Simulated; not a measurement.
# B2NiCo2Y, r2SCAN: a self-consistent calculation at fixed positions

Program: an electronic-structure code (development build), plane waves with its own PAW datasets. The cell is a crystal's, with a point defect. It was generated, and needn't be a real material.

## Input

Lengths are in Å, energies in eV and positions fractional. Keys for the starting density, mixing and convergence are left out.

```yaml
crystal:
  lattice:
    - [2.550581, 4.456554, 0.143734]
    - [-2.448073, 4.39737, 0.018097]
    - [0.075692, 0.056291, 3.130225]
  atoms:
    - { symbol: B, position: [0.332186, 0.338261, 0.000667] }
    - { symbol: B, position: [0.665194, 0.671111, 0.988236] }
    - { symbol: Ni, position: [0.501841, 0.503806, 0.492014] }
    - { symbol: Co, position: [0.501196, 0.000437, 0.48465] }
    - { symbol: Co, position: [0.992349, 0.503639, 0.501657] }
    - { symbol: "Y", position: [0.00289, 0.999463, 0.001916] }
kpoints:
  mp_grid: { grid: [4, 4, 6], shift: [0.5, 0.0, 0.5] }
magnetization:
  spin_polarized: false
scf:
  occupations: { method: fermi_dirac }
  lower_state_search: "off"
hamiltonian:
  pseudopotentials: { kind: paw }
  xc: r2scan
basis:
  ecutwfc: 500
```

## Result

- Free energy: -20283.5071 eV per cell, -3380.5845 eV per atom (its zero depends on the PAW datasets)
- Energy extrapolated to zero smearing: -20283.4601 eV per cell
- Valence electrons: 69
- k-points at the start of the run: 48
- Spin: not polarised

Electrons near each atom are the smooth valence density's integral over a sphere (radii in Å: B 1.15, Ni 1.38, Co 1.39, Y 1.40). The spheres may overlap, only waves up to 11 Å⁻¹ are summed, and the values aren't ionic charges.

| Atom | Electrons |
|---|---|
| B 1 | 2.83 |
| B 2 | 2.90 |
| Ni 3 | 18.18 |
| Co 4 | 17.25 |
| Co 5 | 17.23 |
| Y 6 | 8.96 |

Long-wave Fourier components of the smooth valence density, as its integral over the cell times exp(-iG·r), in electrons:

| h k l | d, Å | Re | Im |
|---|---|---|---|
| 1 1 0 | 4.424 | -8.31 | -0.85 |
| 1 0 0 | 4.390 | -10.3 | 0.85 |
| 0 1 0 | 4.308 | -10.2 | 0.76 |
| 0 0 1 | 3.126 | -31.2 | -1.78 |
| 1 0 1 | 2.622 | 15.9 | 0.92 |
| 1 1 1 | 2.597 | 14.0 | 0.86 |
| 2 1 0 | 2.564 | -6.32 | -0.64 |
| 0 1 -1 | 2.560 | 15.9 | 0.22 |
| 1 2 0 | 2.515 | -6.39 | 0.76 |
| 1 1 -1 | 2.511 | 13.5 | 0.30 |
| 0 1 1 | 2.501 | 15.5 | -1.17 |
| 1 -1 0 | 2.497 | -4.42 | -0.62 |
| 1 0 -1 | 2.477 | 15.4 | -2.60 |
| 2 2 0 | 2.212 | 34.7 | -0.55 |

This state isn't known to be the ground state.
